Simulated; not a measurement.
# Ge, PBE: a self-consistent calculation at fixed positions

Program: an electronic-structure code (development build), plane waves with its own PAW datasets. The system is an isolated atom, molecule or cluster in a periodic box.

## Input

Lengths are in Å, energies in eV and positions fractional. Keys for the starting density, mixing and convergence are left out.

```yaml
crystal:
  lattice:
    - [10.447376, 0.0, 0.0]
    - [0.0, 9.980985, 0.0]
    - [0.0, 0.0, 10.577163]
  atoms:
    - { symbol: Ge, position: [0.5, 0.5, 0.5], spin: 2.0 }
kpoints:
  mp_grid: { grid: [1, 1, 1], shift: [0.0, 0.0, 0.0] }
magnetization:
  spin_polarized: true
scf:
  occupations: { method: fermi_dirac, width: 0.0721 }
hamiltonian:
  pseudopotentials: { kind: paw }
  xc: pbe
basis:
  ecutwfc: 420
```

## Result

- Free energy: -4291.3563 eV per cell, -4291.3563 eV per atom (its zero depends on the PAW datasets)
- Energy extrapolated to zero smearing: -4291.2875 eV per cell
- Valence electrons: 14
- k-points at the start of the run: 1
- Spin: collinear
- Total spin moment of the cell: about 2.0 μB

Electrons near each atom are the smooth valence density's integral over a sphere (radii in Å: Ge 1.40). The spheres may overlap, only waves up to 11 Å⁻¹ are summed, and the values aren't ionic charges. The spin moments are the program's own, from other spheres that don't overlap.

| Atom | Electrons | Spin moment, μB |
|---|---|---|
| Ge 1 | 12.33 | 2.00 |

Long-wave Fourier components of the smooth valence density, as its integral over the cell times exp(-iG·r), in electrons:

| h k l | d, Å | Re | Im |
|---|---|---|---|
| 0 0 1 | 10.577 | -13.4 | 0.00 |
| 1 0 0 | 10.447 | -13.4 | 0.00 |
| 0 1 0 | 9.981 | -13.4 | 0.00 |
| 1 0 1 | 7.433 | 12.9 | 0.00 |
| 1 0 -1 | 7.433 | 12.9 | 0.00 |
| 0 1 1 | 7.259 | 12.8 | 0.00 |
| 0 1 -1 | 7.259 | 12.8 | 0.00 |
| 1 1 0 | 7.217 | 12.8 | 0.00 |
| 1 -1 0 | 7.217 | 12.8 | 0.00 |
| 1 1 1 | 5.961 | -12.4 | 0.00 |
| 1 1 -1 | 5.961 | -12.4 | 0.00 |
| 1 -1 1 | 5.961 | -12.4 | 0.00 |
| 1 -1 -1 | 5.961 | -12.4 | 0.00 |
| 0 0 2 | 5.289 | 12.0 | 0.00 |

This state isn't known to be the ground state.
